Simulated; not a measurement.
# Ti6Pt2, r2SCAN: a self-consistent calculation at fixed positions

Program: an electronic-structure code (development build), plane waves with its own PAW datasets. The cell is a known structure type with other elements put in, at an estimated volume. It was generated, and needn't be a real material.

## Input

Lengths are in Å, energies in eV and positions fractional. Keys for the starting density, mixing and convergence are left out.

```yaml
crystal:
  lattice:
    - [4.936225, 0.0, 0.0]
    - [0.0, 4.936225, 0.0]
    - [0.0, 0.0, 4.936225]
  atoms:
    - { symbol: Ti, position: [0.25, 0.0, 0.5] }
    - { symbol: Ti, position: [0.5, 0.75, 0.0] }
    - { symbol: Ti, position: [0.75, 0.0, 0.5] }
    - { symbol: Ti, position: [0.5, 0.25, 0.0] }
    - { symbol: Ti, position: [0.0, 0.5, 0.75] }
    - { symbol: Ti, position: [0.0, 0.5, 0.25] }
    - { symbol: Pt, position: [0.0, 0.0, 0.0] }
    - { symbol: Pt, position: [0.5, 0.5, 0.5] }
kpoints:
  mp_grid: { grid: [4, 4, 4], shift: [0.5, 0.5, 0.5] }
magnetization:
  spin_polarized: false
scf:
  occupations: { method: fermi_dirac }
  lower_state_search: "off"
hamiltonian:
  pseudopotentials: { kind: paw }
  xc: r2scan
basis:
  ecutwfc: 500
```

## Result

- Free energy: -40105.3165 eV per cell, -5013.1646 eV per atom (its zero depends on the PAW datasets)
- Energy extrapolated to zero smearing: -40105.1707 eV per cell
- Valence electrons: 108
- k-points at the start of the run: 4
- Spin: not polarised

Electrons near each atom are the smooth valence density's integral over a sphere (radii in Å: Ti 1.40, Pt 1.40). The spheres may overlap, only waves up to 11 Å⁻¹ are summed, and the values aren't ionic charges.

| Atom | Electrons |
|---|---|
| Ti 1 | 11.20 |
| Ti 2 | 11.20 |
| Ti 3 | 11.20 |
| Ti 4 | 11.20 |
| Ti 5 | 11.20 |
| Ti 6 | 11.20 |
| Pt 7 | 17.30 |
| Pt 8 | 17.30 |

Long-wave Fourier components of the smooth valence density, as its integral over the cell times exp(-iG·r), in electrons:

| h k l | d, Å | Re | Im |
|---|---|---|---|
| 0 1 1 | 3.490 | 8.23 | 0.00 |
| 0 1 -1 | 3.490 | 8.23 | 0.00 |
| 1 0 1 | 3.490 | 8.23 | 0.00 |
| 1 0 -1 | 3.490 | 8.23 | 0.00 |
| 1 1 0 | 3.490 | 8.23 | 0.00 |
| 1 -1 0 | 3.490 | 8.23 | 0.00 |
| 0 0 2 | 2.468 | 29.9 | 0.00 |
| 0 2 0 | 2.468 | 29.9 | 0.00 |
| 2 0 0 | 2.468 | 29.9 | 0.00 |
| 0 1 2 | 2.208 | 21.6 | 0.00 |
| 0 1 -2 | 2.208 | 21.6 | 0.00 |
| 0 2 1 | 2.208 | -21.6 | 0.00 |
| 0 2 -1 | 2.208 | -21.6 | 0.00 |
| 1 0 2 | 2.208 | -21.6 | 0.00 |

This state isn't known to be the ground state.
